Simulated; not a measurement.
# Ba4Sb4Zn2, r2SCAN with spin-orbit coupling: a self-consistent calculation at fixed positions

Program: an electronic-structure code (development build), plane waves with its own PAW datasets. The cell is strained, with displaced atoms. It was generated, and needn't be a real material.

## Input

Lengths are in Å, energies in eV and positions fractional. Keys for the starting density, mixing and convergence are left out.

```yaml
crystal:
  lattice:
    - [-0.042449, 0.191904, 6.641151]
    - [7.270855, -3.411163, 3.178321]
    - [7.424597, 3.629866, -3.264522]
  atoms:
    - { symbol: Ba, position: [0.277888, 0.054757, 0.652747] }
    - { symbol: Ba, position: [0.72992, 0.917381, 0.371411] }
    - { symbol: Ba, position: [0.19311, 0.682784, 0.047897] }
    - { symbol: Ba, position: [0.806402, 0.318179, 0.952322] }
    - { symbol: Sb, position: [0.299824, 0.804593, 0.415079] }
    - { symbol: Sb, position: [0.708138, 0.195463, 0.586848] }
    - { symbol: Sb, position: [0.228294, 0.394865, 0.824405] }
    - { symbol: Sb, position: [0.816943, 0.591267, 0.193506] }
    - { symbol: Zn, position: [0.245473, 0.479698, 0.527841] }
    - { symbol: Zn, position: [0.729995, 0.514, 0.47647] }
kpoints:
  mp_grid: { grid: [4, 3, 3], shift: [0.5, 0.5, 0.0] }
magnetization:
  noncollinear: true
  spin_orbit: true
scf:
  occupations: { method: fermi_dirac }
hamiltonian:
  pseudopotentials: { kind: paw_fr }
  xc: r2scan
basis:
  ecutwfc: 500
```

## Result

- Free energy: -56414.2639 eV per cell, -5641.4264 eV per atom (its zero depends on the PAW datasets)
- Energy extrapolated to zero smearing: -56414.2588 eV per cell
- Valence electrons: 124
- k-points at the start of the run: 18
- Spin: spinor wavefunctions, with every site's spin moment under 0.01 μB

Electrons near each atom are the smooth valence density's integral over a sphere (radii in Å: Ba 1.40, Sb 1.40, Zn 1.40). The spheres may overlap, only waves up to 11 Å⁻¹ are summed, and the values aren't ionic charges.

| Atom | Electrons |
|---|---|
| Ba 1 | 7.35 |
| Ba 2 | 7.36 |
| Ba 3 | 7.34 |
| Ba 4 | 7.35 |
| Sb 5 | 13.25 |
| Sb 6 | 13.27 |
| Sb 7 | 13.27 |
| Sb 8 | 13.25 |
| Zn 9 | 11.32 |
| Zn 10 | 11.29 |

Long-wave Fourier components of the smooth valence density, as its integral over the cell times exp(-iG·r), in electrons:

| h k l | d, Å | Re | Im |
|---|---|---|---|
| 0 1 1 | 7.345 | 27.3 | -0.03 |
| 0 0 1 | 6.561 | -29.0 | 0.55 |
| 0 1 0 | 6.403 | -27.0 | -0.18 |
| 1 0 -1 | 6.076 | -4.12 | 0.65 |
| 1 1 0 | 6.015 | 1.83 | 0.83 |
| 1 0 0 | 5.029 | 1.24 | -0.79 |
| 1 1 -1 | 4.753 | 3.51 | -0.11 |
| 1 1 1 | 4.171 | -23.9 | 3.48 |
| 1 -1 -1 | 4.128 | 22.0 | -2.96 |
| 0 1 2 | 4.112 | -16.3 | -0.79 |
| 1 0 -2 | 4.046 | -17.4 | 2.78 |
| 0 2 1 | 3.996 | -20.2 | -0.86 |
| 1 -1 -2 | 3.965 | -4.10 | -0.56 |
| 1 2 0 | 3.937 | 24.9 | -2.55 |

This state isn't known to be the ground state.
